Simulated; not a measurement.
# S8Zn2In4Sb, PBE: a self-consistent calculation at fixed positions

Program: an electronic-structure code (development build), plane waves with its own PAW datasets. The cell is a crystal's, with a point defect. It was generated, and needn't be a real material.

## Input

Lengths are in Å, energies in eV and positions fractional. Keys for the starting density, mixing and convergence are left out.

```yaml
crystal:
  lattice:
    - [0.002687, 5.333098, 5.458906]
    - [5.348029, 0.006861, 5.454733]
    - [5.364611, 5.345506, -0.009721]
  atoms:
    - { symbol: S, position: [0.379684, 0.365819, 0.383681] }
    - { symbol: S, position: [0.404621, 0.862574, 0.865582] }
    - { symbol: S, position: [0.367589, 0.37958, 0.877154] }
    - { symbol: S, position: [0.886996, 0.396137, 0.86068] }
    - { symbol: S, position: [0.85667, 0.381366, 0.394802] }
    - { symbol: S, position: [0.870663, 0.874278, 0.872155] }
    - { symbol: S, position: [0.382789, 0.8793, 0.367829] }
    - { symbol: S, position: [0.855995, 0.859199, 0.411181] }
    - { symbol: Zn, position: [0.486965, 0.491692, 0.495767] }
    - { symbol: Zn, position: [0.739216, 0.74905, 0.752287] }
    - { symbol: In, position: [0.125029, 0.130174, 0.13297] }
    - { symbol: In, position: [0.628498, 0.12345, 0.114252] }
    - { symbol: In, position: [0.13371, 0.118114, 0.600589] }
    - { symbol: In, position: [0.114621, 0.63673, 0.120276] }
    - { symbol: Sb, position: [0.702582, 0.518045, 0.12398] }
kpoints:
  mp_grid: { grid: [3, 3, 3], shift: [0.0, 0.5, 0.5] }
magnetization:
  spin_polarized: false
scf:
  occupations: { method: fermi_dirac }
  lower_state_search: "off"
hamiltonian:
  pseudopotentials: { kind: paw }
  xc: pbe
basis:
  ecutwfc: 420
```

## Result

- Free energy: -42730.9319 eV per cell, -2848.7288 eV per atom (its zero depends on the PAW datasets)
- Energy extrapolated to zero smearing: -42730.8356 eV per cell
- Valence electrons: 139
- k-points at the start of the run: 14
- Spin: not polarised

Electrons near each atom are the smooth valence density's integral over a sphere (radii in Å: S 1.32, Zn 1.40, In 1.40, Sb 1.40). The spheres may overlap, only waves up to 11 Å⁻¹ are summed, and the values aren't ionic charges.

| Atom | Electrons |
|---|---|
| S 1 | 5.44 |
| S 2 | 5.43 |
| S 3 | 5.31 |
| S 4 | 5.68 |
| S 5 | 5.49 |
| S 6 | 5.35 |
| S 7 | 5.37 |
| S 8 | 5.36 |
| Zn 9 | 11.76 |
| Zn 10 | 12.24 |
| In 11 | 11.39 |
| In 12 | 11.37 |
| In 13 | 11.47 |
| In 14 | 11.33 |
| Sb 15 | 13.64 |

Long-wave Fourier components of the smooth valence density, as its integral over the cell times exp(-iG·r), in electrons:

| h k l | d, Å | Re | Im |
|---|---|---|---|
| 0 0 1 | 6.231 | 11.7 | -13.2 |
| 1 1 1 | 6.216 | -4.57 | -5.81 |
| 1 0 0 | 6.212 | -0.88 | 8.11 |
| 0 1 0 | 6.205 | -8.03 | -2.02 |
| 1 1 0 | 5.462 | -0.94 | -11.4 |
| 0 1 1 | 5.355 | -10.3 | 10.3 |
| 1 0 1 | 5.336 | 3.69 | 11.4 |
| 1 0 -1 | 3.829 | 9.88 | 7.42 |
| 1 2 1 | 3.819 | 25.3 | 15.1 |
| 0 1 -1 | 3.819 | 10.7 | -3.80 |
| 2 1 1 | 3.815 | 28.3 | 2.55 |
| 1 1 2 | 3.787 | 8.55 | 0.59 |
| 1 -1 0 | 3.773 | 23.0 | -9.80 |
| 1 1 -1 | 3.285 | -11.3 | 15.9 |

This state isn't known to be the ground state.
